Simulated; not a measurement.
# Bi2CdI2Se4, a composed functional: a self-consistent calculation at fixed positions

Program: an electronic-structure code (development build), plane waves with its own PAW datasets. The cell is a crystal's, with a point defect. It was generated, and needn't be a real material.

## Input

Lengths are in Å, energies in eV and positions fractional. Keys for the starting density, mixing and convergence are left out.

```yaml
crystal:
  lattice:
    - [-0.017532, 4.16427, -0.006503]
    - [6.785459, -2.110697, 0.002427]
    - [0.15657, 0.015155, -10.232019]
  atoms:
    - { symbol: Bi, position: [0.277705, 0.592743, 0.318027] }
    - { symbol: Bi, position: [0.74262, 0.420686, 0.68145] }
    - { symbol: Cd, position: [0.051345, 0.004959, 0.515402] }
    - { symbol: I, position: [0.398437, 0.697159, 0.927206] }
    - { symbol: I, position: [0.633086, 0.239344, 0.069947] }
    - { symbol: Se, position: [0.883473, 0.870346, 0.2691] }
    - { symbol: Se, position: [0.050269, 0.127535, 0.743379] }
    - { symbol: Se, position: [0.348103, 0.701723, 0.53337] }
    - { symbol: Se, position: [0.633447, 0.263097, 0.447899] }
kpoints:
  mp_grid: { grid: [5, 3, 2], shift: [0.0, 0.5, 0.0] }
magnetization:
  spin_polarized: false
scf:
  occupations: { method: fermi_dirac, width: 0.0821 }
  lower_state_search: "off"
hamiltonian:
  pseudopotentials: { kind: paw }
  xc:
    exchange: { pbe: { weight: 1.0, kappa: 0.586, mu: 0.1895 } }
    correlation: pbe
basis:
  ecutwfc: 420
```

## Result

- Free energy: -69660.1954 eV per cell, -7740.0217 eV per atom (its zero depends on the PAW datasets)
- Energy extrapolated to zero smearing: -69660.1000 eV per cell
- Valence electrons: 148
- k-points at the start of the run: 16
- Spin: not polarised

Electrons near each atom are the smooth valence density's integral over a sphere (radii in Å: Bi 1.40, Cd 1.40, I 1.40, Se 1.40). The spheres may overlap, only waves up to 11 Å⁻¹ are summed, and the values aren't ionic charges.

| Atom | Electrons |
|---|---|
| Bi 1 | 12.85 |
| Bi 2 | 12.66 |
| Cd 3 | 18.78 |
| I 4 | 14.93 |
| I 5 | 14.91 |
| Se 6 | 14.85 |
| Se 7 | 14.90 |
| Se 8 | 15.20 |
| Se 9 | 15.00 |

Long-wave Fourier components of the smooth valence density, as its integral over the cell times exp(-iG·r), in electrons:

| h k l | d, Å | Re | Im |
|---|---|---|---|
| 0 0 1 | 10.232 | -33.6 | 0.44 |
| 0 1 0 | 6.776 | 7.02 | -0.95 |
| 0 1 1 | 5.690 | 3.68 | -2.75 |
| 0 1 -1 | 5.610 | -20.7 | 0.31 |
| 0 0 2 | 5.116 | 15.5 | 1.91 |
| 0 1 2 | 4.114 | -14.1 | -4.89 |
| 0 1 -2 | 4.053 | 20.5 | 3.70 |
| 1 -1 0 | 3.990 | 0.66 | 5.56 |
| 1 0 0 | 3.971 | 0.11 | 0.55 |
| 1 -1 -1 | 3.719 | -5.82 | 3.23 |
| 1 -1 1 | 3.715 | -13.0 | 9.89 |
| 1 0 1 | 3.711 | -8.87 | 12.0 |
| 1 0 -1 | 3.693 | -23.1 | 1.25 |
| 0 0 3 | 3.411 | -2.37 | 0.87 |

This state isn't known to be the ground state.
